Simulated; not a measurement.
# Tb4Bi4, PBE: a self-consistent calculation at fixed positions

Program: an electronic-structure code (development build), plane waves with its own PAW datasets. The cell is strained, with displaced atoms. It was generated, and needn't be a real material.

## Input

Lengths are in Å, energies in eV and positions fractional. Keys for the starting density, mixing and convergence are left out.

```yaml
crystal:
  lattice:
    - [-3.0254, 3.100003, 6.455023]
    - [3.464748, -3.197495, 6.723443]
    - [3.163805, 3.06748, 0.085464]
  atoms:
    - { symbol: Tb, position: [0.010994, 0.994566, 0.983497], spin: 6.0 }
    - { symbol: Tb, position: [0.012536, 0.491737, 0.517268], spin: -6.0 }
    - { symbol: Tb, position: [0.492302, 0.993233, 0.49484], spin: 6.0 }
    - { symbol: Tb, position: [0.495192, 0.484582, 0.972524], spin: -6.0 }
    - { symbol: Bi, position: [0.252559, 0.231635, 0.985092] }
    - { symbol: Bi, position: [0.243893, 0.753137, 0.512548] }
    - { symbol: Bi, position: [0.75271, 0.255697, 0.531959] }
    - { symbol: Bi, position: [0.761309, 0.747117, 0.971059] }
kpoints:
  mp_grid: { grid: [3, 3, 4], shift: [0.0, 0.0, 0.0] }
magnetization:
  spin_polarized: true
scf:
  occupations: { method: methfessel_paxton, width: 0.0204 }
hamiltonian:
  pseudopotentials: { kind: paw }
  xc: pbe
basis:
  ecutwfc: 420
```

## Result

- Free energy: -89367.6342 eV per cell, -11170.9543 eV per atom (its zero depends on the PAW datasets)
- Energy extrapolated to zero smearing: -89367.6342 eV per cell
- Valence electrons: 136
- k-points at the start of the run: 19
- Spin: collinear
- Total spin moment of the cell: about 0.0 μB

Electrons near each atom are the smooth valence density's integral over a sphere (radii in Å: Tb 1.40, Bi 1.40). The spheres may overlap, only waves up to 11 Å⁻¹ are summed, and the values aren't ionic charges. The spin moments are the program's own, from other spheres that don't overlap.

| Atom | Electrons | Spin moment, μB |
|---|---|---|
| Tb 1 | 16.72 | 5.82 |
| Tb 2 | 16.69 | -5.81 |
| Tb 3 | 16.69 | 5.81 |
| Tb 4 | 16.68 | -5.81 |
| Bi 5 | 13.10 | 0.00 |
| Bi 6 | 13.08 | 0.00 |
| Bi 7 | 13.05 | -0.01 |
| Bi 8 | 13.02 | 0.00 |

Long-wave Fourier components of the smooth valence density, as its integral over the cell times exp(-iG·r), in electrons:

| h k l | d, Å | Re | Im |
|---|---|---|---|
| 0 1 0 | 7.652 | 1.18 | -1.13 |
| 1 0 0 | 7.251 | 1.41 | -3.84 |
| 1 1 0 | 6.577 | 0.00 | -0.59 |
| 1 -1 0 | 4.514 | -0.11 | -3.99 |
| 0 0 1 | 4.402 | -0.17 | 11.2 |
| 1 2 0 | 4.037 | -3.01 | -4.78 |
| 0 1 1 | 3.894 | 1.87 | -3.80 |
| 2 1 0 | 3.858 | -0.76 | -0.18 |
| 0 2 0 | 3.826 | 14.0 | 4.54 |
| 1 0 -1 | 3.768 | 1.98 | -0.75 |
| 1 0 1 | 3.758 | -1.58 | 1.52 |
| 0 1 -1 | 3.743 | 0.63 | 1.83 |
| 1 1 1 | 3.722 | 13.9 | 4.60 |
| 2 0 0 | 3.626 | 14.0 | -0.55 |

This state isn't known to be the ground state. An open f shell has many self-consistent states, and a run often ends in a higher one.
